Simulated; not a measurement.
# CsZn3FeAs3, PBEsol with spin-orbit coupling: a self-consistent calculation at fixed positions

Program: an electronic-structure code (development build), plane waves with its own PAW datasets. The cell is a crystal's, with a point defect. It was generated, and needn't be a real material.

## Input

Lengths are in Å, energies in eV and positions fractional. Keys for the starting density, mixing and convergence are left out.

```yaml
crystal:
  lattice:
    - [4.224687, -0.022047, -0.023705]
    - [-0.022047, 4.20894, 0.025757]
    - [-0.059964, 0.065155, 10.641741]
  atoms:
    - { symbol: Cs, position: [0.038495, 0.903602, 0.490581] }
    - { symbol: Zn, position: [0.017893, 0.45229, 0.167792] }
    - { symbol: Zn, position: [0.464644, 0.99841, 0.126642] }
    - { symbol: Zn, position: [0.955772, 0.442216, 0.867918] }
    - { symbol: Fe, position: [0.467616, 0.003409, 0.830825], spin: 4, spin_axis: [-0.00563, 0.00612, 0.99997] }
    - { symbol: As, position: [0.506151, 0.516878, 0.284682] }
    - { symbol: As, position: [0.496502, 0.579911, 0.718469] }
    - { symbol: As, position: [0.076799, 0.920724, 0.019936] }
kpoints:
  mp_grid: { grid: [4, 4, 2], shift: [0.5, 0.0, 0.0] }
magnetization:
  noncollinear: true
  spin_orbit: true
scf:
  occupations: { method: fermi_dirac }
hamiltonian:
  pseudopotentials: { kind: paw_fr }
  xc: pbesol
basis:
  ecutwfc: 420
```

## Result

- Free energy: -34320.2739 eV per cell, -4290.0342 eV per atom (its zero depends on the PAW datasets)
- Energy extrapolated to zero smearing: -34320.2104 eV per cell
- Valence electrons: 106
- k-points at the start of the run: 32
- Spin: spinor wavefunctions
- Total spin moment of the cell: about (3.0, 0.2, 1.4) μB

Electrons near each atom are the smooth valence density's integral over a sphere (radii in Å: Cs 1.40, Zn 1.40, Fe 1.40, As 1.40). The spheres may overlap, only waves up to 11 Å⁻¹ are summed, and the values aren't ionic charges. The spin moments are the program's own, under a smooth weight round each atom that overlaps its neighbours', so an atom can show some of a neighbour's spin and they needn't add up to the total.

| Atom | Electrons | Spin moment (x, y, z), μB |
|---|---|---|
| Cs 1 | 6.69 | 0.01, 0.00, 0.00 |
| Zn 2 | 11.35 | 0.01, 0.00, 0.00 |
| Zn 3 | 11.66 | 0.02, 0.00, 0.01 |
| Zn 4 | 11.14 | 0.02, 0.00, 0.01 |
| Fe 5 | 15.43 | 2.44, 0.16, 1.11 |
| As 6 | 14.07 | 0.03, 0.00, 0.01 |
| As 7 | 14.20 | 0.09, 0.01, 0.04 |
| As 8 | 14.48 | 0.05, 0.00, 0.02 |

Long-wave Fourier components of the smooth valence density, as its integral over the cell times exp(-iG·r), in electrons:

| h k l | d, Å | Re | Im |
|---|---|---|---|
| 0 0 1 | 10.641 | 29.4 | 1.52 |
| 0 0 2 | 5.320 | -19.3 | 0.96 |
| 1 0 0 | 4.224 | -12.1 | -9.84 |
| 0 1 0 | 4.208 | -3.44 | 9.13 |
| 1 0 -1 | 3.941 | 11.1 | 1.59 |
| 0 1 1 | 3.930 | 10.3 | 3.51 |
| 1 0 1 | 3.911 | 6.77 | -13.3 |
| 0 1 -1 | 3.897 | 16.5 | -7.77 |
| 0 0 3 | 3.547 | -15.9 | -6.32 |
| 1 0 -2 | 3.326 | 38.0 | -1.47 |
| 0 1 2 | 3.320 | 32.7 | 0.41 |
| 1 0 2 | 3.291 | 28.6 | -6.95 |
| 0 1 -2 | 3.281 | 25.0 | 5.41 |
| 1 -1 0 | 2.997 | -8.97 | -5.10 |

This state isn't known to be the ground state.
